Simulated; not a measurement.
# YSi2Pt2, r2SCAN: a self-consistent calculation at fixed positions

Program: an electronic-structure code (development build), plane waves with its own PAW datasets. The cell matches entry 1538208 of the Crystallography Open Database, at 0.994 times its volume per atom.

## Input

Lengths are in Å, energies in eV and positions fractional. Keys for the starting density, mixing and convergence are left out.

```yaml
crystal:
  lattice:
    - [0.0, 4.151745, 0.0]
    - [4.151745, 0.0, 0.0]
    - [2.075873, 2.075873, -4.896297]
  atoms:
    - { symbol: "Y", position: [0.0, 0.0, 0.0] }
    - { symbol: Si, position: [0.375, 0.375, 0.25] }
    - { symbol: Si, position: [0.625, 0.625, 0.75] }
    - { symbol: Pt, position: [0.75, 0.25, 0.5] }
    - { symbol: Pt, position: [0.25, 0.75, 0.5] }
kpoints:
  mp_grid: { grid: [5, 5, 4], shift: [0.0, 0.0, 0.0] }
magnetization:
  spin_polarized: false
scf:
  occupations: { method: fermi_dirac, width: 0.0232 }
  lower_state_search: "off"
hamiltonian:
  pseudopotentials: { kind: paw }
  xc: r2scan
basis:
  ecutwfc: 500
```

## Result

- Free energy: -30216.8354 eV per cell, -6043.3671 eV per atom (its zero depends on the PAW datasets)
- Energy extrapolated to zero smearing: -30216.8333 eV per cell
- Valence electrons: 55
- k-points at the start of the run: 33
- Spin: not polarised

Electrons near each atom are the smooth valence density's integral over a sphere (radii in Å: Y 1.40, Si 1.40, Pt 1.40). The spheres may overlap, only waves up to 11 Å⁻¹ are summed, and the values aren't ionic charges.

| Atom | Electrons |
|---|---|
| Y 1 | 8.82 |
| Si 2 | 3.93 |
| Si 3 | 3.93 |
| Pt 4 | 17.37 |
| Pt 5 | 17.37 |

Long-wave Fourier components of the smooth valence density, as the integral over the cell of the density times exp(-iG·r), in electrons:

| h k l | d, Å | Re | Im |
|---|---|---|---|
| 0 0 1 | 4.896 | -21.5 | 0.00 |
| 0 1 1 | 3.822 | 4.03 | 0.00 |
| 1 0 1 | 3.822 | 4.03 | 0.00 |
| 0 1 0 | 3.822 | 4.03 | 0.00 |
| 1 0 0 | 3.822 | 4.03 | 0.00 |
| 1 -1 0 | 2.936 | -14.3 | 0.00 |
| 1 1 1 | 2.936 | -14.3 | 0.00 |
| 0 1 2 | 2.566 | 5.07 | 0.00 |
| 0 1 -1 | 2.566 | 5.07 | 0.00 |
| 1 0 2 | 2.566 | 5.07 | 0.00 |
| 1 0 -1 | 2.566 | 5.07 | 0.00 |
| 1 -1 1 | 2.518 | 22.2 | 0.00 |
| 1 -1 -1 | 2.518 | 22.2 | 0.00 |
| 1 1 0 | 2.518 | 22.2 | 0.00 |

This state isn't known to be the ground state.
